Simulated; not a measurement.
# Co2Rh4Sn2, PBE with spin-orbit coupling: a self-consistent calculation at fixed positions

Program: an electronic-structure code (development build), plane waves with its own PAW datasets. The cell is a known structure type with other elements put in, at an estimated volume. It was generated, and needn't be a real material.

## Input

Lengths are in Å, energies in eV and positions fractional. Keys for the starting density, mixing and convergence are left out.

```yaml
crystal:
  lattice:
    - [3.0518716, 6.10374319, 3.0518716]
    - [3.0518716, 0.0, 3.0518716]
    - [-3.0518716, 0.0, 3.0518716]
  atoms:
    - { symbol: Co, position: [0.0, 0.0, 0.0], spin: 3, spin_axis: [0.40825, 0.8165, 0.40825] }
    - { symbol: Co, position: [0.5, 0.0, 0.5], spin: 3, spin_axis: [0.40825, 0.8165, 0.40825] }
    - { symbol: Rh, position: [0.25, 0.25, 0.0], spin: 1, spin_axis: [0.40825, 0.8165, 0.40825] }
    - { symbol: Rh, position: [0.75, 0.25, 0.5], spin: 1, spin_axis: [0.40825, 0.8165, 0.40825] }
    - { symbol: Rh, position: [0.25, 0.75, 0.5], spin: 1, spin_axis: [0.40825, 0.8165, 0.40825] }
    - { symbol: Rh, position: [0.75, 0.75, 0.0], spin: 1, spin_axis: [0.40825, 0.8165, 0.40825] }
    - { symbol: Sn, position: [0.0, 0.5, 0.5] }
    - { symbol: Sn, position: [0.5, 0.5, 0.0] }
kpoints:
  mp_grid: { grid: [3, 5, 4], shift: [0.5, 0.0, 0.5] }
magnetization:
  noncollinear: true
  spin_orbit: true
scf:
  occupations: { method: fermi_dirac }
hamiltonian:
  pseudopotentials: { kind: paw_fr }
  xc: pbe
basis:
  ecutwfc: 420
```

## Result

- Free energy: -47925.4343 eV per cell, -5990.6793 eV per atom (its zero depends on the PAW datasets)
- Energy extrapolated to zero smearing: -47925.2757 eV per cell
- Valence electrons: 130
- k-points at the start of the run: 16
- Spin: spinor wavefunctions
- Total spin moment of the cell: about (3.1, -1.2, 3.1) μB

Electrons near each atom are the smooth valence density's integral over a sphere (radii in Å: Co 1.39, Rh 1.40, Sn 1.40). The spheres may overlap, only waves up to 11 Å⁻¹ are summed, and the values aren't ionic charges. The spin moments are the program's own, under a smooth weight round each atom that overlaps its neighbours', so an atom can show some of a neighbour's spin and they needn't add up to the total.

| Atom | Electrons | Spin moment (x, y, z), μB |
|---|---|---|
| Co 1 | 16.62 | 1.17, -0.44, 1.17 |
| Co 2 | 16.62 | 1.17, -0.44, 1.17 |
| Rh 3 | 16.50 | 0.17, -0.07, 0.17 |
| Rh 4 | 16.50 | 0.17, -0.07, 0.17 |
| Rh 5 | 16.50 | 0.17, -0.07, 0.17 |
| Rh 6 | 16.50 | 0.17, -0.07, 0.17 |
| Sn 7 | 12.66 | 0.00, 0.00, 0.00 |
| Sn 8 | 12.66 | 0.00, 0.00, 0.00 |

Long-wave Fourier components of the smooth valence density, as the integral over the cell of the density times exp(-iG·r), in electrons:

| h k l | d, Å | Re | Im |
|---|---|---|---|
| 0 1 0 | 3.524 | 8.62 | 0.00 |
| 1 0 1 | 3.524 | 8.62 | 0.00 |
| 1 0 -1 | 3.524 | 8.62 | 0.00 |
| 2 1 0 | 3.524 | 8.62 | 0.00 |
| 1 1 1 | 3.052 | -1.61 | 0.00 |
| 1 1 -1 | 3.052 | -1.61 | 0.00 |
| 2 0 0 | 3.052 | -1.61 | 0.00 |
| 0 0 2 | 2.158 | 61.6 | 0.00 |
| 2 2 0 | 2.158 | 61.6 | 0.00 |
| 3 1 1 | 2.158 | 61.6 | 0.00 |
| 3 1 -1 | 2.158 | 61.6 | 0.00 |
| 1 -1 1 | 2.158 | 61.6 | 0.00 |
| 1 -1 -1 | 2.158 | 61.6 | 0.00 |
| 0 1 2 | 1.840 | 8.51 | 0.00 |

This state isn't known to be the ground state.
